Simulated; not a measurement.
# TeTmS2, r2SCAN: a self-consistent calculation at fixed positions

Program: an electronic-structure code (development build), plane waves with its own PAW datasets. The cell is a known structure type with other elements put in, at an estimated volume. It was generated, and needn't be a real material.

## Input

Lengths are in Å, energies in eV and positions fractional. Keys for the starting density, mixing and convergence are left out.

```yaml
crystal:
  lattice:
    - [3.832421, 0.0, 0.0]
    - [-1.91621, 3.318977, 0.0]
    - [0.0, -2.212648, 7.281126]
  atoms:
    - { symbol: Te, position: [0.0, 0.0, 0.0] }
    - { symbol: Tm, position: [0.5, 0.0, 0.5] }
    - { symbol: S, position: [0.23113, 0.46226, 0.69339] }
    - { symbol: S, position: [0.76887, 0.53774, 0.30661] }
kpoints:
  mp_grid: { grid: [6, 6, 3], shift: [0.0, 0.0, 0.0] }
magnetization:
  spin_polarized: false
scf:
  occupations: { method: gaussian, width: 0.0781 }
hamiltonian:
  pseudopotentials: { kind: paw }
  xc: r2scan
basis:
  ecutwfc: 500
```

## Result

- Free energy: -21731.3244 eV per cell, -5432.8311 eV per atom (its zero depends on the PAW datasets)
- Energy extrapolated to zero smearing: -21731.3030 eV per cell
- Valence electrons: 51
- k-points at the start of the run: 56 (the crystal's symmetry wasn't imposed)
- Spin: not polarised

Electrons near each atom are the smooth valence density's integral over a sphere (radii in Å: Te 1.40, Tm 1.40, S 1.32). The spheres may overlap, only waves up to 11 Å⁻¹ are summed, and the values aren't ionic charges.

| Atom | Electrons |
|---|---|
| Te 1 | 13.75 |
| Tm 2 | 21.04 |
| S 3 | 5.40 |
| S 4 | 5.40 |

Long-wave Fourier components of the smooth valence density, as its integral over the cell times exp(-iG·r), in electrons:

| h k l | d, Å | Re | Im |
|---|---|---|---|
| 0 0 1 | 7.281 | -10.5 | 0.00 |
| 0 0 2 | 3.641 | 23.1 | 0.00 |
| 0 1 -1 | 3.281 | -5.84 | 0.00 |
| 1 0 0 | 3.281 | -5.84 | 0.00 |
| 1 -1 0 | 3.281 | -5.84 | 0.00 |
| 0 1 0 | 3.176 | 20.3 | 0.00 |
| 1 0 -1 | 3.176 | 20.3 | 0.00 |
| 1 -1 1 | 3.176 | 20.3 | 0.00 |
| 0 1 -2 | 2.836 | 28.3 | 0.00 |
| 1 0 1 | 2.836 | 28.3 | 0.00 |
| 1 -1 -1 | 2.836 | 28.3 | 0.00 |
| 0 1 1 | 2.643 | -3.95 | 0.00 |
| 1 0 -2 | 2.643 | -3.94 | 0.00 |
| 1 -1 2 | 2.643 | -3.95 | 0.00 |

This state isn't known to be the ground state.
